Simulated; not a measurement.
# Pd4Pr2, PBE: a self-consistent calculation at fixed positions

Program: an electronic-structure code (development build), plane waves with its own PAW datasets. The cell is a known structure type with other elements put in, then strained and with its atoms displaced. It was generated, and needn't be a real material.

## Input

Lengths are in Å, energies in eV and positions fractional. Keys for the starting density, mixing and convergence are left out.

```yaml
crystal:
  lattice:
    - [-0.14654, 3.896328, 3.916852]
    - [3.904782, -0.119523, 3.889835]
    - [3.758273, 3.722802, 0.026985]
  atoms:
    - { symbol: Pd, position: [0.574782, 0.605106, 0.705797] }
    - { symbol: Pd, position: [0.157394, 0.56002, 0.614422] }
    - { symbol: Pd, position: [0.628614, 0.644321, 0.099932] }
    - { symbol: Pd, position: [0.605882, 0.147535, 0.602456] }
    - { symbol: Pr, position: [0.990066, 0.014115, 0.995015] }
    - { symbol: Pr, position: [0.281101, 0.263682, 0.228175] }
kpoints:
  mp_grid: { grid: [4, 4, 4], shift: [0.0, 0.0, 0.5] }
magnetization:
  spin_polarized: false
scf:
  occupations: { method: fermi_dirac }
  lower_state_search: "off"
hamiltonian:
  pseudopotentials: { kind: paw }
  xc: pbe
basis:
  ecutwfc: 420
```

## Result

- Free energy: -41762.7872 eV per cell, -6960.4645 eV per atom (its zero depends on the PAW datasets)
- Energy extrapolated to zero smearing: -41762.3440 eV per cell
- Valence electrons: 98
- k-points at the start of the run: 32
- Spin: not polarised

Electrons near each atom are the smooth valence density's integral over a sphere (radii in Å: Pd 1.40, Pr 1.40). The spheres may overlap, only waves up to 11 Å⁻¹ are summed, and the values aren't ionic charges.

| Atom | Electrons |
|---|---|
| Pd 1 | 17.51 |
| Pd 2 | 17.43 |
| Pd 3 | 17.46 |
| Pd 4 | 17.43 |
| Pr 5 | 10.48 |
| Pr 6 | 10.57 |

Long-wave Fourier components of the smooth valence density, as its integral over the cell times exp(-iG·r), in electrons:

| h k l | d, Å | Re | Im |
|---|---|---|---|
| 1 0 0 | 4.621 | -20.0 | 6.17 |
| 0 1 0 | 4.579 | -17.8 | 4.88 |
| 1 1 1 | 4.395 | -5.69 | -16.6 |
| 0 0 1 | 4.354 | -5.24 | 15.7 |
| 0 1 1 | 3.897 | 0.64 | 1.70 |
| 1 1 0 | 3.890 | 1.67 | 3.09 |
| 1 0 1 | 3.861 | 0.93 | 1.64 |
| 1 -1 0 | 2.852 | 12.4 | 6.97 |
| 2 1 1 | 2.759 | 9.54 | -2.30 |
| 1 2 1 | 2.754 | 7.15 | 3.65 |
| 1 0 -1 | 2.752 | 6.51 | 11.0 |
| 0 1 -1 | 2.721 | 7.52 | 14.2 |
| 1 1 2 | 2.645 | 9.99 | 10.2 |
| 1 -1 -1 | 2.400 | 26.1 | 9.44 |

This state isn't known to be the ground state.
